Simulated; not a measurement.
# S2Ag2Cu2, r2SCANh: a self-consistent calculation at fixed positions

Program: an electronic-structure code (development build), plane waves with its own PAW datasets. The cell is strained, with displaced atoms. It was generated, and needn't be a real material.

## Input

Lengths are in Å, energies in eV and positions fractional. Keys for the starting density, mixing and convergence are left out.

```yaml
crystal:
  lattice:
    - [2.00053, 3.43807, -0.017761]
    - [2.069384, -3.480044, 0.077102]
    - [-0.116781, 0.113807, -8.348905]
  atoms:
    - { symbol: S, position: [0.786838, 0.219884, 0.760441] }
    - { symbol: S, position: [0.209742, 0.786032, 0.259642] }
    - { symbol: Ag, position: [0.013358, 0.016223, 0.994319] }
    - { symbol: Ag, position: [0.990517, 0.001011, 0.497419] }
    - { symbol: Cu, position: [0.456131, 0.510517, 0.749407], spin: 1.0 }
    - { symbol: Cu, position: [0.565192, 0.486319, 0.231568], spin: -1.0 }
kpoints:
  mp_grid: { grid: [3, 3, 1], shift: [0, 0, 0] }
magnetization:
  spin_polarized: true
scf:
  occupations: { method: fermi_dirac, width: 0.0164 }
hamiltonian:
  pseudopotentials: { kind: paw }
  xc: r2scanh
basis:
  ecutwfc: 500
```

## Result

The hybrid ran on the mesh above. Its free energy and density were then corrected to a 5×5×2 mesh, by adding the change that an r2SCAN run showed between the two meshes.

- Free energy: -30280.3755 eV per cell, -5046.7293 eV per atom (its zero depends on the PAW datasets)
- Valence electrons: 88
- k-points at the start of the run: 5
- Spin: collinear, with every site's spin moment under 0.01 μB

Electrons near each atom are the smooth valence density's integral over a sphere (radii in Å: S 1.32, Ag 1.40, Cu 1.40). The spheres may overlap, only waves up to 11 Å⁻¹ are summed, and the values aren't ionic charges.

| Atom | Electrons |
|---|---|
| S 1 | 5.48 |
| S 2 | 5.43 |
| Ag 3 | 17.96 |
| Ag 4 | 17.97 |
| Cu 5 | 18.66 |
| Cu 6 | 18.61 |

Long-wave Fourier components of the smooth valence density, as the integral over the cell of the density times exp(-iG·r), in electrons:

| h k l | d, Å | Re | Im |
|---|---|---|---|
| 0 0 1 | 8.344 | 2.06 | 0.47 |
| 0 0 2 | 4.172 | -9.91 | -1.32 |
| 0 1 0 | 3.537 | -1.70 | -1.86 |
| 1 0 0 | 3.477 | 0.19 | 1.64 |
| 1 -1 0 | 3.458 | 50.0 | -1.20 |
| 0 1 -1 | 3.302 | -5.47 | -1.85 |
| 1 -1 1 | 3.225 | -13.2 | -0.08 |
| 1 0 -1 | 3.221 | -6.02 | -0.25 |
| 0 1 1 | 3.213 | 1.72 | -1.75 |
| 1 0 1 | 3.197 | 2.92 | -1.40 |
| 1 -1 -1 | 3.164 | 16.0 | -2.49 |
| 0 0 3 | 2.781 | -4.75 | -0.14 |
| 0 1 -2 | 2.750 | 50.4 | -5.66 |
| 1 -1 2 | 2.698 | 0.56 | 0.72 |

This state isn't known to be the ground state.
